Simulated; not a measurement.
# Cl6Ge2Cu2, r2SCAN +U: a self-consistent calculation at fixed positions

Program: an electronic-structure code (development build), plane waves with its own PAW datasets. The cell is a slab in vacuum. It was generated, and needn't be a real material.

## Input

Lengths are in Å, energies in eV and positions fractional. Keys for the starting density, mixing and convergence are left out.

```yaml
crystal:
  lattice:
    - [3.724682, 0.0, 0.0]
    - [-0.002701, -10.817269, 0.0]
    - [0.0, 0.0, 18.085084]
  atoms:
    - { symbol: Cl, position: [0.508189, 0.148265, 0.02208] }
    - { symbol: Cl, position: [0.58917, 0.653634, 0.150925] }
    - { symbol: Cl, position: [0.978651, 0.994473, 0.183436] }
    - { symbol: Cl, position: [0.973862, 0.494935, 0.317715] }
    - { symbol: Ge, position: [0.497049, 0.011014, 0.109567] }
    - { symbol: Ge, position: [0.473048, 0.501529, 0.066199] }
    - { symbol: Cu, position: [0.963445, 0.251474, 0.257956], spin: 1.0 }
    - { symbol: Cu, position: [0.029255, 0.758452, 0.246723], spin: -1.0 }
    - { symbol: Cl, position: [0.52771, 0.849763, 0.023544] }
    - { symbol: Cl, position: [0.523685, 0.342337, 0.14132] }
kpoints:
  mp_grid: { grid: [5, 2, 1], shift: [0.5, 0.5, 0.0] }
magnetization:
  spin_polarized: true
scf:
  occupations: { method: fermi_dirac }
hamiltonian:
  pseudopotentials: { kind: paw }
  xc: r2scan
  hubbard:
    projectors: atomic
    sites: [{ species: Cu, l: d, u: 7.2, j: 0.81 }]
basis:
  ecutwfc: 500
```

## Result

- Free energy: -28368.6541 eV per cell, -2836.8654 eV per atom (its zero depends on the PAW datasets)
- Energy extrapolated to zero smearing: -28368.6050 eV per cell
- Valence electrons: 108
- k-points at the start of the run: 5
- Spin: collinear
- Total spin moment of the cell: about -0.5 μB

Electrons near each atom are the smooth valence density's integral over a sphere (radii in Å: Cl 1.28, Ge 1.40, Cu 1.40). The spheres may overlap, only waves up to 11 Å⁻¹ are summed, and the values aren't ionic charges. The spin moments are the program's own, from other spheres that don't overlap.

| Atom | Electrons | Spin moment, μB |
|---|---|---|
| Cl 1 | 6.24 | -0.08 |
| Cl 2 | 6.22 | 0.00 |
| Cl 3 | 6.29 | -0.12 |
| Cl 4 | 6.06 | 0.00 |
| Ge 5 | 13.09 | -0.10 |
| Ge 6 | 12.69 | 0.00 |
| Cu 7 | 17.82 | 0.00 |
| Cu 8 | 17.84 | 0.00 |
| Cl 9 | 6.17 | -0.06 |
| Cl 10 | 6.25 | 0.00 |

Long-wave Fourier components of the smooth valence density, as its integral over the cell times exp(-iG·r), in electrons:

| h k l | d, Å | Re | Im |
|---|---|---|---|
| 0 0 1 | 18.085 | 44.6 | -77.2 |
| 0 1 0 | 10.817 | 0.92 | -0.81 |
| 0 1 1 | 9.283 | 6.59 | 1.89 |
| 0 1 -1 | 9.283 | 7.29 | -0.56 |
| 0 0 2 | 9.043 | -24.5 | -37.6 |
| 0 1 2 | 6.938 | 4.13 | -8.52 |
| 0 1 -2 | 6.938 | 0.26 | 7.21 |
| 0 0 3 | 6.028 | -0.36 | 6.36 |
| 0 2 0 | 5.409 | -6.53 | 0.94 |
| 0 1 3 | 5.266 | -9.87 | -2.58 |
| 0 1 -3 | 5.266 | -7.03 | -5.03 |
| 0 2 1 | 5.182 | 15.8 | 14.0 |
| 0 2 -1 | 5.182 | 12.9 | -16.5 |
| 0 2 2 | 4.642 | 32.4 | -18.0 |

This state isn't known to be the ground state.
